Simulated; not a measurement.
# GaMn4V3, PBE: a self-consistent calculation at fixed positions

Program: an electronic-structure code (development build), plane waves with its own PAW datasets. The system is an isolated atom, molecule or cluster in a periodic box.

## Input

Lengths are in Å, energies in eV and positions fractional. Keys for the starting density, mixing and convergence are left out.

```yaml
crystal:
  lattice:
    - [13.307365, 0.0, 0.0]
    - [0.0, 13.307365, 0.0]
    - [0.0, 0.0, 13.307365]
  atoms:
    - { symbol: Ga, position: [0.5, 0.5, 0.5] }
    - { symbol: Mn, position: [0.383300336, 0.616699664, 0.616699664] }
    - { symbol: V, position: [0.266600671, 0.5, 0.5] }
    - { symbol: V, position: [0.5, 0.733399329, 0.5] }
    - { symbol: Mn, position: [0.616699664, 0.616699664, 0.383300336] }
    - { symbol: Mn, position: [0.383300336, 0.383300336, 0.616699664] }
    - { symbol: Mn, position: [0.383300336, 0.616699664, 0.383300336] }
    - { symbol: V, position: [0.5, 0.266600671, 0.5] }
kpoints:
  mp_grid: { grid: [1, 1, 1], shift: [0.0, 0.0, 0.0] }
magnetization:
  spin_polarized: false
scf:
  occupations: { method: fermi_dirac }
  lower_state_search: "off"
hamiltonian:
  pseudopotentials: { kind: paw }
  xc: pbe
basis:
  ecutwfc: 420
```

## Result

- Free energy: -28085.0431 eV per cell, -3510.6304 eV per atom (its zero depends on the PAW datasets)
- Energy extrapolated to zero smearing: -28084.3420 eV per cell
- Valence electrons: 112
- k-points at the start of the run: 1
- Spin: not polarised

Electrons near each atom are the smooth valence density's integral over a sphere (radii in Å: Ga 1.40, Mn 1.40, V 1.40). The spheres may overlap, only waves up to 11 Å⁻¹ are summed, and the values aren't ionic charges.

| Atom | Electrons |
|---|---|
| Ga 1 | 11.83 |
| Mn 2 | 14.01 |
| V 3 | 11.70 |
| V 4 | 11.69 |
| Mn 5 | 13.92 |
| Mn 6 | 14.00 |
| Mn 7 | 14.00 |
| V 8 | 11.56 |

Long-wave Fourier components of the smooth valence density, as its integral over the cell times exp(-iG·r), in electrons:

| h k l | d, Å | Re | Im |
|---|---|---|---|
| 0 0 1 | 13.307 | -94.2 | 0.06 |
| 0 1 0 | 13.307 | -71.6 | 19.6 |
| 1 0 0 | 13.307 | -83.0 | -32.2 |
| 0 1 1 | 9.410 | 71.9 | -14.4 |
| 0 1 -1 | 9.410 | 46.3 | -14.3 |
| 1 0 1 | 9.410 | 82.8 | 26.6 |
| 1 0 -1 | 9.410 | 57.3 | 26.6 |
| 1 1 0 | 9.410 | 48.2 | 12.1 |
| 1 -1 0 | 9.410 | 48.2 | 40.7 |
| 1 1 1 | 7.683 | -58.0 | -11.9 |
| 1 1 -1 | 7.683 | -20.6 | -11.8 |
| 1 -1 1 | 7.683 | -39.1 | -32.7 |
| 1 -1 -1 | 7.683 | -39.4 | -32.6 |
| 0 0 2 | 6.654 | 52.7 | -0.17 |

This state isn't known to be the ground state.
